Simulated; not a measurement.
# La2Bi2, PBE: a self-consistent calculation at fixed positions

Program: an electronic-structure code (development build), plane waves with its own PAW datasets. The cell is strained, with displaced atoms. It was generated, and needn't be a real material.

## Input

Lengths are in Å, energies in eV and positions fractional. Keys for the starting density, mixing and convergence are left out.

```yaml
crystal:
  lattice:
    - [-3.233516, 0.004007, 3.26028]
    - [3.230017, -0.004812, 3.25678]
    - [-0.008819, 6.496293, -0.000805]
  atoms:
    - { symbol: La, position: [0.008298, 0.018065, 0.981306] }
    - { symbol: La, position: [0.441011, 0.518553, 0.520133] }
    - { symbol: Bi, position: [0.025101, 0.002212, 0.50291] }
    - { symbol: Bi, position: [0.50233, 0.506779, 0.004757] }
kpoints:
  mp_grid: { grid: [4, 4, 3], shift: [0.5, 0.5, 0.0] }
magnetization:
  spin_polarized: false
scf:
  occupations: { method: fermi_dirac }
  lower_state_search: "off"
hamiltonian:
  pseudopotentials: { kind: paw }
  xc: pbe
basis:
  ecutwfc: 420
```

## Result

- Free energy: -37296.9452 eV per cell, -9324.2363 eV per atom (its zero depends on the PAW datasets)
- Energy extrapolated to zero smearing: -37296.9327 eV per cell
- Valence electrons: 52
- k-points at the start of the run: 24
- Spin: not polarised

Electrons near each atom are the smooth valence density's integral over a sphere (radii in Å: La 1.40, Bi 1.40). The spheres may overlap, only waves up to 11 Å⁻¹ are summed, and the values aren't ionic charges.

| Atom | Electrons |
|---|---|
| La 1 | 8.21 |
| La 2 | 8.25 |
| Bi 3 | 13.12 |
| Bi 4 | 13.08 |

Long-wave Fourier components of the smooth valence density, as its integral over the cell times exp(-iG·r), in electrons:

| h k l | d, Å | Re | Im |
|---|---|---|---|
| 0 0 1 | 6.496 | 0.00 | 1.95 |
| 1 0 0 | 4.592 | 0.31 | -4.44 |
| 0 1 0 | 4.587 | 0.00 | 0.34 |
| 1 0 1 | 3.753 | -8.65 | 3.87 |
| 0 1 -1 | 3.751 | -8.78 | -1.13 |
| 1 0 -1 | 3.747 | -9.29 | 2.92 |
| 0 1 1 | 3.743 | -8.76 | -0.28 |
| 1 1 0 | 3.259 | 26.0 | -1.59 |
| 0 0 2 | 3.248 | 26.0 | -0.92 |
| 1 -1 0 | 3.232 | 25.4 | 1.34 |
| 1 1 -1 | 2.913 | 0.19 | -1.50 |
| 1 1 1 | 2.912 | 0.12 | 0.15 |
| 1 -1 1 | 2.897 | 0.29 | 0.60 |
| 1 -1 -1 | 2.890 | 0.72 | -0.97 |

This state isn't known to be the ground state.
